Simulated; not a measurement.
# Li2GeZn, a composed functional: a self-consistent calculation at fixed positions

Program: an electronic-structure code (development build), plane waves with its own PAW datasets. The cell is a crystal's, with a point defect. It was generated, and needn't be a real material.

## Input

Lengths are in Å, energies in eV and positions fractional. Keys for the starting density, mixing and convergence are left out.

```yaml
crystal:
  lattice:
    - [0.04588, 3.07123, 3.121761]
    - [3.090121, 0.056571, 3.11107]
    - [3.09494, 3.065358, 0.051751]
  atoms:
    - { symbol: Li, position: [0.764016, 0.705837, 0.775548] }
    - { symbol: Ge, position: [0.488305, 0.506925, 0.46743] }
    - { symbol: Zn, position: [0.995994, 0.986951, 0.046083] }
    - { symbol: Li, position: [0.266455, 0.227018, 0.231315] }
kpoints:
  mp_grid: { grid: [5, 5, 5], shift: [0.0, 0.5, 0.0] }
magnetization:
  spin_polarized: false
scf:
  occupations: { method: gaussian, width: 0.2051 }
  lower_state_search: "off"
hamiltonian:
  pseudopotentials: { kind: paw }
  xc: { exchange: r2scan, correlation: pbesol }
basis:
  ecutwfc: 500
```

## Result

- Free energy: -8050.6618 eV per cell, -2012.6655 eV per atom (its zero depends on the PAW datasets)
- Energy extrapolated to zero smearing: -8050.6546 eV per cell
- Valence electrons: 32
- k-points at the start of the run: 63
- Spin: not polarised

Electrons near each atom are the smooth valence density's integral over a sphere (radii in Å: Li 1.40, Ge 1.40, Zn 1.40). The spheres may overlap, only waves up to 11 Å⁻¹ are summed, and the values aren't ionic charges.

| Atom | Electrons |
|---|---|
| Li 1 | 2.99 |
| Ge 2 | 12.94 |
| Zn 3 | 11.12 |
| Li 4 | 3.01 |

Long-wave Fourier components of the smooth valence density, as the integral over the cell of the density times exp(-iG·r), in electrons:

| h k l | d, Å | Re | Im |
|---|---|---|---|
| 1 1 1 | 3.600 | -1.63 | -4.22 |
| 1 0 0 | 3.529 | -1.48 | -0.55 |
| 0 0 1 | 3.521 | -1.03 | -4.81 |
| 0 1 0 | 3.512 | -1.74 | 1.15 |
| 1 1 0 | 3.090 | 14.6 | 0.77 |
| 0 1 1 | 3.069 | 14.4 | -0.93 |
| 1 0 1 | 3.039 | 13.9 | 0.90 |
| 1 2 1 | 2.192 | 17.4 | 1.71 |
| 2 1 1 | 2.189 | 17.3 | 1.27 |
| 1 1 2 | 2.178 | 16.1 | 0.37 |
| 1 0 -1 | 2.163 | 17.1 | 0.88 |
| 0 1 -1 | 2.145 | 16.6 | 1.28 |
| 1 -1 0 | 2.142 | 17.2 | -0.41 |
| 2 2 1 | 1.879 | -0.60 | -2.28 |

This state isn't known to be the ground state.
